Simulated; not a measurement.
# N2F6, a composed functional: a self-consistent calculation at fixed positions

Program: an electronic-structure code (development build), plane waves with its own PAW datasets. The cell is a crystal's, with a point defect. It was generated, and needn't be a real material.

## Input

Lengths are in Å, energies in eV and positions fractional. Keys for the starting density, mixing and convergence are left out.

```yaml
crystal:
  lattice:
    - [3.014076, 5.249986, -0.055911]
    - [-3.017657, 5.252054, -0.02374]
    - [-0.02503, -0.03578, 4.681481]
  atoms:
    - { symbol: "N", position: [0.672868, 0.659961, 0.72934] }
    - { symbol: "N", position: [0.352764, 0.337332, 0.281631] }
    - { symbol: F, position: [0.33238, 0.81663, 0.220146] }
    - { symbol: F, position: [0.849005, 0.30697, 0.272236] }
    - { symbol: F, position: [0.821442, 0.861233, 0.2476] }
    - { symbol: F, position: [0.156104, 0.131794, 0.763741] }
    - { symbol: F, position: [0.167745, 0.696838, 0.750271] }
    - { symbol: F, position: [0.703716, 0.12594, 0.762989] }
kpoints:
  mp_grid: { grid: [4, 4, 4], shift: [0.0, 0.0, 0.0] }
magnetization:
  spin_polarized: false
scf:
  occupations: { method: fermi_dirac }
  lower_state_search: "off"
hamiltonian:
  pseudopotentials: { kind: paw }
  xc: { exchange: { b88: 0.12, slater: 0.88 }, correlation: pbe }
total_charge: -2
basis:
  ecutwfc: 420
```

## Result

- Free energy: -5432.2335 eV per cell, -679.0292 eV per atom (its zero depends on the PAW datasets)
- Energy extrapolated to zero smearing: -5431.8897 eV per cell
- Valence electrons: 54
- k-points at the start of the run: 36
- Spin: not polarised

Electrons near each atom are the smooth valence density's integral over a sphere (radii in Å: N 1.02, F 0.96). The spheres may overlap, only waves up to 11 Å⁻¹ are summed, and the values aren't ionic charges.

| Atom | Electrons |
|---|---|
| N 1 | 3.87 |
| N 2 | 3.88 |
| F 3 | 6.40 |
| F 4 | 6.40 |
| F 5 | 6.40 |
| F 6 | 6.40 |
| F 7 | 6.40 |
| F 8 | 6.40 |

Long-wave Fourier components of the smooth valence density, as its integral over the cell times exp(-iG·r), in electrons:

| h k l | d, Å | Re | Im |
|---|---|---|---|
| 1 1 0 | 5.251 | 7.11 | -0.18 |
| 0 1 0 | 5.232 | 7.01 | 1.51 |
| 1 0 0 | 5.228 | 3.93 | 1.03 |
| 0 0 1 | 4.681 | 0.16 | 0.16 |
| 1 1 -1 | 3.521 | 2.61 | -1.00 |
| 1 0 -1 | 3.517 | -3.87 | -3.15 |
| 0 1 1 | 3.491 | 3.51 | 3.27 |
| 0 1 -1 | 3.486 | 0.49 | -0.66 |
| 1 1 1 | 3.468 | -1.19 | 0.14 |
| 1 0 1 | 3.459 | 3.42 | 0.47 |
| 1 2 0 | 3.029 | -3.73 | 1.91 |
| 2 1 0 | 3.026 | -4.47 | -3.41 |
| 1 -1 0 | 3.016 | -4.04 | 3.47 |
| 2 2 0 | 2.625 | -17.5 | -1.19 |

This state isn't known to be the ground state.
